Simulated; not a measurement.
# Mn4O5FK, RPBE: a self-consistent calculation at fixed positions

Program: an electronic-structure code (development build), plane waves with its own PAW datasets. The cell is a known structure type with other elements put in, at an estimated volume. It was generated, and needn't be a real material.

## Input

Lengths are in Å, energies in eV and positions fractional. Keys for the starting density, mixing and convergence are left out.

```yaml
crystal:
  lattice:
    - [4.08369017, 0.0, 0.0]
    - [0.0, 4.08369017, 0.0]
    - [0.0, 0.0, 8.23323008]
  atoms:
    - { symbol: Mn, position: [0.5, 0.0, 0.0] }
    - { symbol: Mn, position: [0.0, 0.5, 0.0] }
    - { symbol: O, position: [0.0, 0.0, 0.0] }
    - { symbol: Mn, position: [0.5, 0.5, 0.2396] }
    - { symbol: Mn, position: [0.5, 0.5, 0.7604] }
    - { symbol: F, position: [0.5, 0.5, 0.5] }
    - { symbol: O, position: [0.0, 0.5, 0.252] }
    - { symbol: O, position: [0.5, 0.0, 0.252] }
    - { symbol: O, position: [0.0, 0.5, 0.748] }
    - { symbol: O, position: [0.5, 0.0, 0.748] }
    - { symbol: K, position: [0.0, 0.0, 0.5] }
kpoints:
  mp_grid: { grid: [5, 5, 3], shift: [0.0, 0.0, 0.5] }
magnetization:
  spin_polarized: false
scf:
  occupations: { method: fermi_dirac, width: 0.0667 }
  lower_state_search: "off"
hamiltonian:
  pseudopotentials: { kind: paw }
  xc: rpbe
basis:
  ecutwfc: 420
```

## Result

- Free energy: -20809.7764 eV per cell, -1891.7979 eV per atom (its zero depends on the PAW datasets)
- Energy extrapolated to zero smearing: -20809.6248 eV per cell
- Valence electrons: 106
- k-points at the start of the run: 12
- Spin: not polarised

Electrons near each atom are the smooth valence density's integral over a sphere (radii in Å: Mn 1.40, O 0.95, F 0.96, K 1.40). The spheres may overlap, only waves up to 11 Å⁻¹ are summed, and the values aren't ionic charges.

| Atom | Electrons |
|---|---|
| Mn 1 | 14.58 |
| Mn 2 | 14.58 |
| O 3 | 5.61 |
| Mn 4 | 14.54 |
| Mn 5 | 14.54 |
| F 6 | 6.68 |
| O 7 | 5.55 |
| O 8 | 5.55 |
| O 9 | 5.55 |
| O 10 | 5.55 |
| K 11 | 7.85 |

Long-wave Fourier components of the smooth valence density, as its integral over the cell times exp(-iG·r), in electrons:

| h k l | d, Å | Re | Im |
|---|---|---|---|
| 0 0 1 | 8.233 | 20.6 | 0.00 |
| 0 0 2 | 4.117 | -2.60 | 0.00 |
| 0 1 0 | 4.084 | -18.6 | 0.00 |
| 1 0 0 | 4.084 | -18.6 | 0.00 |
| 0 1 1 | 3.658 | 3.28 | 0.00 |
| 0 1 -1 | 3.658 | 3.28 | 0.00 |
| 1 0 1 | 3.658 | 3.28 | 0.00 |
| 1 0 -1 | 3.658 | 3.28 | 0.00 |
| 0 1 2 | 2.899 | 23.5 | 0.00 |
| 0 1 -2 | 2.899 | 23.5 | 0.00 |
| 1 0 2 | 2.899 | 23.5 | 0.00 |
| 1 0 -2 | 2.899 | 23.5 | 0.00 |
| 1 1 0 | 2.888 | -2.63 | 0.00 |
| 1 -1 0 | 2.888 | -2.63 | 0.00 |

This state isn't known to be the ground state.
